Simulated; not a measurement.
# Ca8, r2SCAN: a self-consistent calculation at fixed positions

Program: an electronic-structure code (development build), plane waves with its own PAW datasets. The cell is strained, with displaced atoms. It was generated, and needn't be a real material.

## Input

Lengths are in Å, energies in eV and positions fractional. Keys for the starting density, mixing and convergence are left out.

```yaml
crystal:
  lattice:
    - [0.000522, 5.568626, 5.533308]
    - [5.481327, -0.008178, 5.542007]
    - [5.484209, 5.580207, -0.011059]
  atoms:
    - { symbol: Ca, position: [0.01423, 0.961153, 0.976446] }
    - { symbol: Ca, position: [0.969111, 0.982626, 0.546152] }
    - { symbol: Ca, position: [0.024405, 0.523496, 0.992596] }
    - { symbol: Ca, position: [0.957385, 0.559258, 0.487608] }
    - { symbol: Ca, position: [0.493213, 0.921967, 0.019594] }
    - { symbol: Ca, position: [0.493574, 0.019097, 0.514434] }
    - { symbol: Ca, position: [0.55983, 0.480298, 0.021094] }
    - { symbol: Ca, position: [0.461175, 0.505655, 0.478613] }
kpoints:
  mp_grid: { grid: [3, 3, 3], shift: [0.5, 0.5, 0.0] }
magnetization:
  spin_polarized: false
scf:
  occupations: { method: fermi_dirac }
  lower_state_search: "off"
hamiltonian:
  pseudopotentials: { kind: paw }
  xc: r2scan
basis:
  ecutwfc: 500
```

## Result

- Free energy: -14571.9461 eV per cell, -1821.4933 eV per atom (its zero depends on the PAW datasets)
- Energy extrapolated to zero smearing: -14571.7988 eV per cell
- Valence electrons: 80
- k-points at the start of the run: 14
- Spin: not polarised

Electrons near each atom are the smooth valence density's integral over a sphere (radii in Å: Ca 1.40). The spheres may overlap, only waves up to 11 Å⁻¹ are summed, and the values aren't ionic charges.

| Atom | Electrons |
|---|---|
| Ca 1 | 8.34 |
| Ca 2 | 8.33 |
| Ca 3 | 8.33 |
| Ca 4 | 8.32 |
| Ca 5 | 8.35 |
| Ca 6 | 8.32 |
| Ca 7 | 8.35 |
| Ca 8 | 8.34 |

Long-wave Fourier components of the smooth valence density, as its integral over the cell times exp(-iG·r), in electrons:

| h k l | d, Å | Re | Im |
|---|---|---|---|
| 0 0 1 | 6.400 | 0.27 | 0.89 |
| 0 1 0 | 6.396 | -0.63 | 9.58 |
| 1 1 1 | 6.383 | 0.32 | -6.55 |
| 1 0 0 | 6.383 | 0.25 | 2.20 |
| 1 0 1 | 5.579 | 0.91 | 4.83 |
| 1 1 0 | 5.543 | 0.66 | 3.08 |
| 0 1 1 | 5.482 | -1.19 | 8.44 |
| 0 1 -1 | 3.939 | -1.13 | -2.34 |
| 2 1 1 | 3.925 | 0.47 | 16.2 |
| 1 1 2 | 3.911 | -1.94 | 1.70 |
| 1 -1 0 | 3.909 | 0.62 | -5.04 |
| 1 0 -1 | 3.899 | 0.72 | -5.08 |
| 1 2 1 | 3.897 | 1.23 | -0.74 |
| 1 0 2 | 3.361 | 1.04 | 3.75 |

This state isn't known to be the ground state.
